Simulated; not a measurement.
# NdBaFe2O5, r2SCAN +U: a self-consistent calculation at fixed positions

Program: an electronic-structure code (development build), plane waves with its own PAW datasets. The cell is strained, with displaced atoms. It was generated, and needn't be a real material.

## Input

Lengths are in Å, energies in eV and positions fractional. Keys for the starting density, mixing and convergence are left out.

```yaml
crystal:
  lattice:
    - [4.067333, 0.008076, -0.084761]
    - [0.00805, 3.846663, -0.089178]
    - [-0.163297, -0.172348, 7.595716]
  symmetry: { detect: false, time_reversal: true }
  atoms:
    - { symbol: Nd, position: [0.99633, 0.988069, 0.503216], spin: 3.0 }
    - { symbol: Ba, position: [0.995595, 0.992874, 0.004316] }
    - { symbol: Fe, position: [0.500159, 0.480163, 0.260923], spin: 4.0 }
    - { symbol: Fe, position: [0.50162, 0.487112, 0.737981], spin: 4.0 }
    - { symbol: O, position: [0.51637, 0.488177, 0.991757] }
    - { symbol: O, position: [0.499972, 0.989132, 0.306448] }
    - { symbol: O, position: [0.509594, 0.99203, 0.69305] }
    - { symbol: O, position: [0.012033, 0.498548, 0.297489] }
    - { symbol: O, position: [0.996129, 0.504024, 0.686387] }
kpoints:
  mp_grid: { grid: [5, 5, 3], shift: [0.5, 0.0, 0.5] }
magnetization:
  spin_polarized: true
  magnetic_field: 15.76
scf:
  occupations: { method: fermi_dirac }
  lower_state_search: standard
hamiltonian:
  pseudopotentials: { kind: paw }
  xc: r2scan
  hubbard:
    projectors: all-electron-ortho-atomic
    sites:
      - { species: Fe, l: d, u_eff: 1.63 }
      - { species: Nd, l: f, u_eff: 6.59 }
basis:
  ecutwfc: 500
```

## Result

- Free energy: -25131.8825 eV per cell, -2792.4314 eV per atom (its zero depends on the PAW datasets)
- Energy extrapolated to zero smearing: -25131.8675 eV per cell
- Valence electrons: 86
- k-points at the start of the run: 38
- Spin: collinear
- Total spin moment of the cell: about 5.9 μB

Electrons near each atom are the smooth valence density's integral over a sphere (radii in Å: Nd 1.40, Ba 1.40, Fe 1.40, O 0.95). The spheres may overlap, only waves up to 11 Å⁻¹ are summed, and the values aren't ionic charges. The spin moments are the program's own, from other spheres that don't overlap.

| Atom | Electrons | Spin moment, μB |
|---|---|---|
| Nd 1 | 11.50 | -2.91 |
| Ba 2 | 7.39 | -0.01 |
| Fe 3 | 15.81 | 3.54 |
| Fe 4 | 15.88 | 3.68 |
| O 5 | 5.73 | 0.25 |
| O 6 | 5.77 | 0.18 |
| O 7 | 5.78 | 0.21 |
| O 8 | 5.74 | 0.17 |
| O 9 | 5.76 | 0.20 |

Long-wave Fourier components of the smooth valence density, as the integral over the cell of the density times exp(-iG·r), in electrons:

| h k l | d, Å | Re | Im |
|---|---|---|---|
| 0 0 1 | 7.585 | -8.25 | 0.07 |
| 1 0 0 | 4.065 | -16.8 | 1.09 |
| 0 1 0 | 3.844 | -16.8 | -1.42 |
| 0 0 2 | 3.792 | -22.0 | -1.03 |
| 1 0 -1 | 3.647 | -5.70 | 0.73 |
| 1 0 1 | 3.521 | -7.40 | 0.06 |
| 0 1 -1 | 3.494 | -6.02 | -0.77 |
| 0 1 1 | 3.367 | -7.07 | -0.84 |
| 1 0 -2 | 2.833 | 25.8 | 1.98 |
| 1 1 0 | 2.796 | 17.3 | 2.82 |
| 1 -1 0 | 2.789 | 17.3 | -2.55 |
| 0 1 -2 | 2.764 | 25.5 | 2.07 |
| 1 0 2 | 2.716 | 25.5 | -0.82 |
| 1 1 -1 | 2.678 | 5.13 | -1.00 |

This state isn't known to be the ground state. An open f shell has many self-consistent states, and a run often ends in a higher one.
